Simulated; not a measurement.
# Co2O2Cl2, a composed functional: a self-consistent calculation at fixed positions

Program: an electronic-structure code (development build), plane waves with its own PAW datasets. The cell is a known structure type with other elements put in, then strained and with its atoms displaced. It was generated, and needn't be a real material.

## Input

Lengths are in Å, energies in eV and positions fractional. Keys for the starting density, mixing and convergence are left out.

```yaml
crystal:
  lattice:
    - [3.855467, -0.045858, -0.019208]
    - [-0.097219, 8.061331, 0.002092]
    - [-0.016903, 0.000868, 3.290261]
  atoms:
    - { symbol: Co, position: [0.99492, 0.100305, 0.504024] }
    - { symbol: Co, position: [0.49222, 0.90267, 0.005643] }
    - { symbol: O, position: [0.999691, 0.918835, 0.993902] }
    - { symbol: O, position: [0.503688, 0.087174, 0.507521] }
    - { symbol: Cl, position: [0.994356, 0.309358, 0.002915] }
    - { symbol: Cl, position: [0.492165, 0.696654, 0.499272] }
kpoints:
  mp_grid: { grid: [5, 3, 6], shift: [0.0, 0.5, 0.0] }
magnetization:
  spin_polarized: false
scf:
  occupations: { method: cold, width: 0.0165 }
  lower_state_search: "off"
hamiltonian:
  pseudopotentials: { kind: paw }
  xc: { exchange: pbe, correlation: pbe }
basis:
  ecutwfc: 420
```

## Result

- Free energy: -13544.5730 eV per cell, -2257.4288 eV per atom (its zero depends on the PAW datasets)
- Energy extrapolated to zero smearing: -13544.5727 eV per cell
- Valence electrons: 60
- k-points at the start of the run: 46
- Spin: not polarised

Electrons near each atom are the smooth valence density's integral over a sphere (radii in Å: Co 1.39, O 0.95, Cl 1.28). The spheres may overlap, only waves up to 11 Å⁻¹ are summed, and the values aren't ionic charges.

| Atom | Electrons |
|---|---|
| Co 1 | 16.81 |
| Co 2 | 16.81 |
| O 3 | 5.56 |
| O 4 | 5.56 |
| Cl 5 | 6.14 |
| Cl 6 | 6.15 |

Long-wave Fourier components of the smooth valence density, as its integral over the cell times exp(-iG·r), in electrons:

| h k l | d, Å | Re | Im |
|---|---|---|---|
| 0 1 0 | 8.060 | 31.7 | -0.35 |
| 0 2 0 | 4.030 | 6.70 | -0.08 |
| 1 0 0 | 3.854 | 0.01 | -0.17 |
| 1 -1 0 | 3.510 | -1.21 | 18.3 |
| 1 1 0 | 3.445 | 0.81 | -18.3 |
| 0 0 1 | 3.290 | 0.00 | 0.17 |
| 0 1 1 | 3.046 | 0.52 | 12.6 |
| 0 1 -1 | 3.046 | -0.33 | 12.1 |
| 1 -2 0 | 2.819 | -0.84 | 11.6 |
| 1 2 0 | 2.753 | 0.83 | -11.5 |
| 0 3 0 | 2.687 | -1.84 | -0.09 |
| 0 2 1 | 2.549 | 1.50 | 31.8 |
| 0 2 -1 | 2.548 | 0.07 | 31.5 |
| 1 0 -1 | 2.515 | -9.76 | -1.41 |

This state isn't known to be the ground state.
